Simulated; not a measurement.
# TeYO4Bi2, PBE: a self-consistent calculation at fixed positions

Program: an electronic-structure code (development build), plane waves with its own PAW datasets. The cell is a known structure type with other elements put in, then strained and with its atoms displaced. It was generated, and needn't be a real material.

## Input

Lengths are in Å, energies in eV and positions fractional. Keys for the starting density, mixing and convergence are left out.

```yaml
crystal:
  lattice:
    - [3.804712, -0.043883, 0.131483]
    - [-0.043883, 3.961099, 0.101708]
    - [0.310829, 0.240439, 9.180418]
  atoms:
    - { symbol: Te, position: [0.942693, 0.997879, 0.505018] }
    - { symbol: "Y", position: [0.026429, 0.043713, 0.009473] }
    - { symbol: O, position: [0.519308, 0.008187, 0.839799] }
    - { symbol: O, position: [0.022012, 0.491039, 0.856096] }
    - { symbol: O, position: [0.500508, 0.989537, 0.153926] }
    - { symbol: O, position: [0.992697, 0.505339, 0.133397] }
    - { symbol: Bi, position: [0.517576, 0.458964, 0.70842] }
    - { symbol: Bi, position: [0.524208, 0.511136, 0.255666] }
kpoints:
  mp_grid: { grid: [5, 5, 2], shift: [0.5, 0.5, 0.5] }
magnetization:
  spin_polarized: false
scf:
  occupations: { method: fermi_dirac }
  lower_state_search: "off"
hamiltonian:
  pseudopotentials: { kind: paw }
  xc: pbe
basis:
  ecutwfc: 420
```

## Result

- Free energy: -37894.1734 eV per cell, -4736.7717 eV per atom (its zero depends on the PAW datasets)
- Energy extrapolated to zero smearing: -37894.1319 eV per cell
- Valence electrons: 81
- k-points at the start of the run: 25
- Spin: not polarised

Electrons near each atom are the smooth valence density's integral over a sphere (radii in Å: Te 1.40, Y 1.40, O 0.95, Bi 1.40). The spheres may overlap, only waves up to 11 Å⁻¹ are summed, and the values aren't ionic charges.

| Atom | Electrons |
|---|---|
| Te 1 | 14.08 |
| Y 2 | 9.03 |
| O 3 | 5.65 |
| O 4 | 5.63 |
| O 5 | 5.76 |
| O 6 | 5.77 |
| Bi 7 | 12.74 |
| Bi 8 | 12.92 |

Long-wave Fourier components of the smooth valence density, as its integral over the cell times exp(-iG·r), in electrons:

| h k l | d, Å | Re | Im |
|---|---|---|---|
| 0 0 1 | 9.155 | 4.91 | -0.13 |
| 0 0 2 | 4.577 | -6.44 | -6.51 |
| 0 1 0 | 3.956 | -1.33 | -3.58 |
| 1 0 0 | 3.797 | -2.01 | 5.53 |
| 0 1 1 | 3.704 | 0.78 | -0.82 |
| 1 0 1 | 3.597 | 0.25 | -4.80 |
| 0 1 -1 | 3.563 | -6.42 | -1.74 |
| 1 0 -1 | 3.425 | -0.60 | -5.27 |
| 0 1 2 | 3.075 | 27.1 | 1.94 |
| 0 0 3 | 3.051 | -14.4 | 0.97 |
| 1 0 2 | 3.027 | 31.5 | 2.61 |
| 0 1 -2 | 2.918 | 26.2 | -1.99 |
| 1 0 -2 | 2.828 | 27.9 | -1.58 |
| 1 -1 0 | 2.775 | 9.78 | 1.43 |

This state isn't known to be the ground state.
